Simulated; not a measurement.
# AsRh2, r2SCAN: a self-consistent calculation at fixed positions

Program: an electronic-structure code (development build), plane waves with its own PAW datasets. The system is an isolated atom, molecule or cluster in a periodic box.

## Input

Lengths are in Å, energies in eV and positions fractional. Keys for the starting density, mixing and convergence are left out.

```yaml
crystal:
  lattice:
    - [12.165314, 0.0, 0.0]
    - [0.0, 13.679842, 0.0]
    - [0.0, 0.0, 10.96367]
  atoms:
    - { symbol: As, position: [0.422733039, 0.532443208, 0.468327703] }
    - { symbol: Rh, position: [0.42206805, 0.375339905, 0.531672297] }
    - { symbol: Rh, position: [0.57793195, 0.624660095, 0.493689881] }
kpoints:
  mp_grid: { grid: [1, 1, 1], shift: [0.0, 0.0, 0.0] }
magnetization:
  spin_polarized: false
scf:
  occupations: { method: fermi_dirac }
  lower_state_search: "off"
hamiltonian:
  pseudopotentials: { kind: paw }
  xc: r2scan
basis:
  ecutwfc: 500
```

## Result

- Free energy: -17686.3379 eV per cell, -5895.4460 eV per atom (its zero depends on the PAW datasets)
- Energy extrapolated to zero smearing: -17686.2021 eV per cell
- Valence electrons: 49
- k-points at the start of the run: 1
- Spin: not polarised

Electrons near each atom are the smooth valence density's integral over a sphere (radii in Å: As 1.40, Rh 1.40). The spheres may overlap, only waves up to 11 Å⁻¹ are summed, and the values aren't ionic charges.

| Atom | Electrons |
|---|---|
| As 1 | 14.13 |
| Rh 2 | 16.03 |
| Rh 3 | 16.01 |

Long-wave Fourier components of the smooth valence density, as its integral over the cell times exp(-iG·r), in electrons:

| h k l | d, Å | Re | Im |
|---|---|---|---|
| 0 1 0 | 13.680 | -38.0 | 2.99 |
| 1 0 0 | 12.165 | -42.0 | -6.89 |
| 0 0 1 | 10.964 | -46.5 | -0.35 |
| 1 1 0 | 9.091 | 23.4 | 3.92 |
| 1 -1 0 | 9.091 | 41.7 | 9.20 |
| 0 1 1 | 8.555 | 39.2 | -2.06 |
| 0 1 -1 | 8.555 | 32.9 | -3.98 |
| 1 0 1 | 8.144 | 40.4 | 6.68 |
| 1 0 -1 | 8.144 | 39.4 | 6.07 |
| 1 1 1 | 6.998 | -24.9 | -5.31 |
| 1 1 -1 | 6.998 | -19.4 | -1.59 |
| 1 -1 1 | 6.998 | -37.0 | -8.57 |
| 1 -1 -1 | 6.998 | -42.4 | -8.98 |
| 0 2 0 | 6.840 | 13.0 | -5.32 |

This state isn't known to be the ground state.
